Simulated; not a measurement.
# Zn2Sc2, PBE: a self-consistent calculation at fixed positions

Program: an electronic-structure code (development build), plane waves with its own PAW datasets. The cell is strained, with displaced atoms. It was generated, and needn't be a real material.

## Input

Lengths are in Å, energies in eV and positions fractional. Keys for the starting density, mixing and convergence are left out.

```yaml
crystal:
  lattice:
    - [6.972533, 0.145043, 0.077418]
    - [0.072521, 3.242551, -0.004652]
    - [0.038709, -0.004652, 3.306451]
  atoms:
    - { symbol: Zn, position: [0.259553, 0.515142, 0.517181] }
    - { symbol: Zn, position: [0.746321, 0.434981, 0.496524] }
    - { symbol: Sc, position: [0.038824, 0.986731, 0.034888] }
    - { symbol: Sc, position: [0.48133, 0.973305, 0.977841] }
kpoints:
  mp_grid: { grid: [3, 6, 5], shift: [0.0, 0.0, 0.5] }
magnetization:
  spin_polarized: false
scf:
  occupations: { method: fermi_dirac }
  lower_state_search: "off"
hamiltonian:
  pseudopotentials: { kind: paw }
  xc: pbe
basis:
  ecutwfc: 420
```

## Result

- Free energy: -10910.8077 eV per cell, -2727.7019 eV per atom (its zero depends on the PAW datasets)
- Energy extrapolated to zero smearing: -10910.7435 eV per cell
- Valence electrons: 46
- k-points at the start of the run: 46
- Spin: not polarised

Electrons near each atom are the smooth valence density's integral over a sphere (radii in Å: Zn 1.40, Sc 1.40). The spheres may overlap, only waves up to 11 Å⁻¹ are summed, and the values aren't ionic charges.

| Atom | Electrons |
|---|---|
| Zn 1 | 11.51 |
| Zn 2 | 11.19 |
| Sc 3 | 9.56 |
| Sc 4 | 9.57 |

Long-wave Fourier components of the smooth valence density, as its integral over the cell times exp(-iG·r), in electrons:

| h k l | d, Å | Re | Im |
|---|---|---|---|
| 1 0 0 | 6.966 | -1.15 | -3.46 |
| 2 0 0 | 3.483 | -5.07 | -1.01 |
| 0 0 1 | 3.306 | -4.38 | 0.24 |
| 0 1 0 | 3.240 | -3.59 | -0.98 |
| 1 0 1 | 3.013 | 1.34 | -4.55 |
| 1 1 0 | 2.988 | 5.03 | -2.09 |
| 1 0 -1 | 2.960 | -0.41 | -0.02 |
| 1 -1 0 | 2.891 | -3.75 | -1.05 |
| 2 0 1 | 2.426 | 23.1 | -2.61 |
| 2 1 0 | 2.425 | 23.2 | 1.64 |
| 2 0 -1 | 2.371 | 24.2 | -0.76 |
| 2 -1 0 | 2.323 | 22.8 | -5.00 |
| 3 0 0 | 2.322 | 0.80 | -5.10 |
| 0 1 -1 | 2.318 | 23.3 | 4.37 |

This state isn't known to be the ground state.
